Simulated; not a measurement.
# Tm2Ge4, PBE: a self-consistent calculation at fixed positions

Program: an electronic-structure code (development build), plane waves with its own PAW datasets. The cell is strained, with displaced atoms. It was generated, and needn't be a real material.

## Input

Lengths are in Å, energies in eV and positions fractional. Keys for the starting density, mixing and convergence are left out.

```yaml
crystal:
  lattice:
    - [3.879709, 0.01009, -0.012658]
    - [1.920015, -7.598671, -0.01915]
    - [0.012226, -0.006297, -3.721625]
  atoms:
    - { symbol: Tm, position: [0.109119, 0.808425, 0.739547] }
    - { symbol: Tm, position: [0.90492, 0.210879, 0.273717] }
    - { symbol: Ge, position: [0.735952, 0.507412, 0.776892] }
    - { symbol: Ge, position: [0.273261, 0.498263, 0.24808] }
    - { symbol: Ge, position: [0.443208, 0.104988, 0.747428] }
    - { symbol: Ge, position: [0.546263, 0.897725, 0.243858] }
kpoints:
  mp_grid: { grid: [5, 3, 5], shift: [0.5, 0.0, 0.5] }
magnetization:
  spin_polarized: false
scf:
  occupations: { method: fermi_dirac }
  lower_state_search: "off"
hamiltonian:
  pseudopotentials: { kind: paw }
  xc: pbe
basis:
  ecutwfc: 420
```

## Result

- Free energy: -43004.6577 eV per cell, -7167.4430 eV per atom (its zero depends on the PAW datasets)
- Energy extrapolated to zero smearing: -43004.3233 eV per cell
- Valence electrons: 102
- k-points at the start of the run: 38
- Spin: not polarised

Electrons near each atom are the smooth valence density's integral over a sphere (radii in Å: Tm 1.40, Ge 1.40). The spheres may overlap, only waves up to 11 Å⁻¹ are summed, and the values aren't ionic charges.

| Atom | Electrons |
|---|---|
| Tm 1 | 21.15 |
| Tm 2 | 21.12 |
| Ge 3 | 13.02 |
| Ge 4 | 13.03 |
| Ge 5 | 13.29 |
| Ge 6 | 13.30 |

Long-wave Fourier components of the smooth valence density, as the integral over the cell of the density times exp(-iG·r), in electrons:

| h k l | d, Å | Re | Im |
|---|---|---|---|
| 0 1 0 | 7.604 | 7.57 | -0.49 |
| 0 2 0 | 3.802 | -1.44 | 2.67 |
| 1 0 0 | 3.764 | 5.21 | -1.87 |
| 1 1 0 | 3.755 | 9.97 | -3.62 |
| 0 0 1 | 3.721 | -1.59 | 0.01 |
| 0 1 1 | 3.347 | -22.4 | 3.84 |
| 0 1 -1 | 3.338 | 17.0 | -0.22 |
| 1 -1 0 | 3.089 | -18.7 | -0.68 |
| 1 2 0 | 3.073 | -21.9 | 1.53 |
| 0 2 1 | 2.664 | 6.16 | 2.19 |
| 0 2 -1 | 2.655 | 2.45 | -0.72 |
| 1 0 1 | 2.654 | 2.47 | 0.99 |
| 1 1 1 | 2.653 | -7.35 | 0.28 |
| 1 0 -1 | 2.639 | -8.17 | 0.89 |

This state isn't known to be the ground state. Spin polarisation was switched off, and a magnetic state may lie much lower.
